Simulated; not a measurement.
# Sr2Ni2O6, LDA: a self-consistent calculation at fixed positions

Program: an electronic-structure code (development build), plane waves with its own PAW datasets. The cell is a known structure type with other elements put in, at an estimated volume. It was generated, and needn't be a real material.

## Input

Lengths are in Å, energies in eV and positions fractional. Keys for the starting density, mixing and convergence are left out.

```yaml
crystal:
  lattice:
    - [3.75023801, 3.75023801, 0.0]
    - [0.0, 3.75023801, 3.75023801]
    - [3.75023801, 0.0, 3.75023801]
  atoms:
    - { symbol: Sr, position: [0.0, 0.0, 0.0] }
    - { symbol: Sr, position: [0.5, 0.5, 0.5] }
    - { symbol: Ni, position: [0.25, 0.25, 0.25] }
    - { symbol: Ni, position: [0.75, 0.75, 0.75] }
    - { symbol: O, position: [0.0, 0.5, 0.0] }
    - { symbol: O, position: [0.5, 0.0, 0.5] }
    - { symbol: O, position: [0.0, 0.0, 0.5] }
    - { symbol: O, position: [0.5, 0.5, 0.0] }
    - { symbol: O, position: [0.0, 0.5, 0.5] }
    - { symbol: O, position: [0.5, 0.0, 0.0] }
kpoints:
  mp_grid: { grid: [4, 4, 4], shift: [0.0, 0.0, 0.0] }
magnetization:
  spin_polarized: true
  magnetic_field: 4.03
scf:
  occupations: { method: fermi_dirac }
hamiltonian:
  pseudopotentials: { kind: paw }
  xc: lda
basis:
  ecutwfc: 420
```

## Result

- Free energy: -21768.2953 eV per cell, -2176.8295 eV per atom (its zero depends on the PAW datasets)
- Energy extrapolated to zero smearing: -21768.1173 eV per cell
- Valence electrons: 92
- k-points at the start of the run: 8
- Spin: collinear
- Total spin moment of the cell: about 1.4 μB

Electrons near each atom are the smooth valence density's integral over a sphere (radii in Å: Sr 1.40, Ni 1.38, O 0.95). The spheres may overlap, only waves up to 11 Å⁻¹ are summed, and the values aren't ionic charges. The spin moments are the program's own, from other spheres that don't overlap.

| Atom | Electrons | Spin moment, μB |
|---|---|---|
| Sr 1 | 8.15 | 0.00 |
| Sr 2 | 8.15 | 0.00 |
| Ni 3 | 19.08 | 0.32 |
| Ni 4 | 19.08 | 0.32 |
| O 5 | 5.62 | 0.10 |
| O 6 | 5.62 | 0.10 |
| O 7 | 5.62 | 0.10 |
| O 8 | 5.62 | 0.10 |
| O 9 | 5.62 | 0.10 |
| O 10 | 5.62 | 0.10 |

Long-wave Fourier components of the smooth valence density, as its integral over the cell times exp(-iG·r), in electrons:

| h k l | d, Å | Re | Im |
|---|---|---|---|
| 1 0 1 | 3.750 | -27.4 | 0.00 |
| 1 1 0 | 3.750 | -27.4 | 0.00 |
| 0 1 1 | 3.750 | -27.4 | 0.00 |
| 0 1 -1 | 2.652 | 24.8 | 0.00 |
| 1 2 1 | 2.652 | 24.8 | 0.00 |
| 1 -1 0 | 2.652 | 24.8 | 0.00 |
| 2 1 1 | 2.652 | 24.8 | 0.00 |
| 1 0 -1 | 2.652 | 24.8 | 0.00 |
| 1 1 2 | 2.652 | 24.8 | 0.00 |
| 0 0 2 | 2.165 | 3.25 | 0.00 |
| 0 2 0 | 2.165 | 3.25 | 0.00 |
| 2 0 0 | 2.165 | 3.25 | 0.00 |
| 2 2 2 | 2.165 | 3.25 | 0.00 |
| 2 0 2 | 1.875 | 39.7 | 0.00 |

This state isn't known to be the ground state.
